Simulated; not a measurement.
# Pd5Y, r2SCAN with spin-orbit coupling: a self-consistent calculation at fixed positions

Program: an electronic-structure code (development build), plane waves with its own PAW datasets. The cell is a known structure type with other elements put in, then strained and with its atoms displaced. It was generated, and needn't be a real material.

## Input

Lengths are in Å, energies in eV and positions fractional. Keys for the starting density, mixing and convergence are left out.

```yaml
crystal:
  lattice:
    - [2.771561, 4.571922, -0.041536]
    - [-2.700816, 4.531078, -0.056405]
    - [0.01243, -0.047275, 4.255419]
  atoms:
    - { symbol: Pd, position: [0.362307, 0.311045, 0.016214], spin: 1, spin_axis: [0.00292, -0.01111, 0.99993] }
    - { symbol: Pd, position: [0.692243, 0.66085, 0.992596], spin: 1, spin_axis: [0.00292, -0.01111, 0.99993] }
    - { symbol: Pd, position: [0.511835, 0.486656, 0.524513], spin: 1, spin_axis: [0.00292, -0.01111, 0.99993] }
    - { symbol: Pd, position: [0.498543, 0.002838, 0.504313], spin: 1, spin_axis: [0.00292, -0.01111, 0.99993] }
    - { symbol: Pd, position: [0.999015, 0.498693, 0.478843], spin: 1, spin_axis: [0.00292, -0.01111, 0.99993] }
    - { symbol: "Y", position: [0.000661, 0.992437, 0.011336] }
kpoints:
  mp_grid: { grid: [4, 4, 4], shift: [0.5, 0.0, 0.5] }
magnetization:
  noncollinear: true
  spin_orbit: true
scf:
  occupations: { method: fermi_dirac, width: 0.0123 }
hamiltonian:
  pseudopotentials: { kind: paw_fr }
  xc: r2scan
basis:
  ecutwfc: 500
```

## Result

- Free energy: -38750.0841 eV per cell, -6458.3474 eV per atom (its zero depends on the PAW datasets)
- Energy extrapolated to zero smearing: -38750.0827 eV per cell
- Valence electrons: 101
- k-points at the start of the run: 64
- Spin: spinor wavefunctions
- Total spin moment of the cell: about (0.0, 0.0, 0.5) μB

Electrons near each atom are the smooth valence density's integral over a sphere (radii in Å: Pd 1.40, Y 1.40). The spheres may overlap, only waves up to 11 Å⁻¹ are summed, and the values aren't ionic charges. The spin moments are the program's own, under a smooth weight round each atom that overlaps its neighbours', so an atom can show some of a neighbour's spin and they needn't add up to the total.

| Atom | Electrons | Spin moment (x, y, z), μB |
|---|---|---|
| Pd 1 | 17.51 | 0.00, 0.00, 0.10 |
| Pd 2 | 17.51 | 0.00, 0.00, 0.11 |
| Pd 3 | 17.51 | 0.00, 0.00, 0.10 |
| Pd 4 | 17.50 | 0.00, 0.00, 0.10 |
| Pd 5 | 17.46 | 0.00, 0.00, 0.11 |
| Y 6 | 8.67 | 0.00, 0.00, -0.01 |

Long-wave Fourier components of the smooth valence density, as its integral over the cell times exp(-iG·r), in electrons:

| h k l | d, Å | Re | Im |
|---|---|---|---|
| 1 0 0 | 4.721 | -22.3 | 3.65 |
| 0 1 0 | 4.658 | -20.8 | -2.47 |
| 1 1 0 | 4.550 | -23.1 | 1.70 |
| 0 0 1 | 4.255 | -6.96 | -0.62 |
| 1 0 -1 | 3.171 | 7.00 | 4.88 |
| 0 1 -1 | 3.167 | 7.82 | 0.80 |
| 1 0 1 | 3.151 | 3.77 | -2.30 |
| 1 1 -1 | 3.142 | 3.14 | -1.74 |
| 0 1 1 | 3.116 | 4.80 | 0.50 |
| 1 1 1 | 3.074 | 6.01 | 4.14 |
| 1 -1 0 | 2.736 | 14.3 | -7.72 |
| 2 1 0 | 2.671 | 14.1 | -4.66 |
| 1 2 0 | 2.636 | 14.6 | 0.04 |
| 2 0 0 | 2.361 | 22.9 | 1.89 |

This state isn't known to be the ground state.
